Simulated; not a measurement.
# C2, PBE: a self-consistent calculation at fixed positions

Program: an electronic-structure code (development build), plane waves with its own PAW datasets. The system is an isolated atom, molecule or cluster in a periodic box.

## Input

Lengths are in Å, energies in eV and positions fractional. Keys for the starting density, mixing and convergence are left out.

```yaml
crystal:
  lattice:
    - [8.997034, 0.0, 0.0]
    - [0.0, 12.161718, 0.0]
    - [0.0, 0.0, 9.507593]
  atoms:
    - { symbol: C, position: [0.860209, 0.020813, 0.868522] }
    - { symbol: C, position: [0.907574, 0.088367, 0.769239] }
kpoints:
  mp_grid: { grid: [1, 1, 1], shift: [0.0, 0.0, 0.0] }
magnetization:
  spin_polarized: false
scf:
  occupations: { method: cold, width: 0.1989 }
  lower_state_search: "off"
hamiltonian:
  pseudopotentials: { kind: paw }
  xc: pbe
basis:
  ecutwfc: 420
```

## Result

- Free energy: -492.3947 eV per cell, -246.1974 eV per atom (its zero depends on the PAW datasets)
- Energy extrapolated to zero smearing: -492.3661 eV per cell
- Valence electrons: 8
- k-points at the start of the run: 1
- Spin: not polarised

Electrons near each atom are the smooth valence density's integral over a sphere (radii in Å: C 1.06). The spheres may overlap, only waves up to 11 Å⁻¹ are summed, and the values aren't ionic charges.

| Atom | Electrons |
|---|---|
| C 1 | 3.67 |
| C 2 | 3.67 |

Long-wave Fourier components of the smooth valence density, as its integral over the cell times exp(-iG·r), in electrons:

| h k l | d, Å | Re | Im |
|---|---|---|---|
| 0 1 0 | 12.162 | 7.08 | -2.53 |
| 0 0 1 | 9.508 | 3.00 | 6.49 |
| 1 0 0 | 8.997 | 5.48 | 4.90 |
| 0 1 1 | 7.490 | 5.01 | 5.11 |
| 0 1 -1 | 7.490 | 0.56 | -6.27 |
| 1 1 0 | 7.233 | 6.21 | 2.53 |
| 1 -1 0 | 7.233 | 3.40 | 6.26 |
| 1 0 1 | 6.535 | -2.01 | 6.57 |
| 1 0 -1 | 6.535 | 5.77 | -2.50 |
| 0 2 0 | 6.081 | 4.84 | -3.96 |
| 1 1 1 | 5.756 | 0.31 | 6.67 |
| 1 1 -1 | 5.756 | 3.90 | -3.64 |
| 1 -1 1 | 5.756 | -3.74 | 5.02 |
| 1 -1 -1 | 5.756 | 6.49 | -0.42 |

This state isn't known to be the ground state.
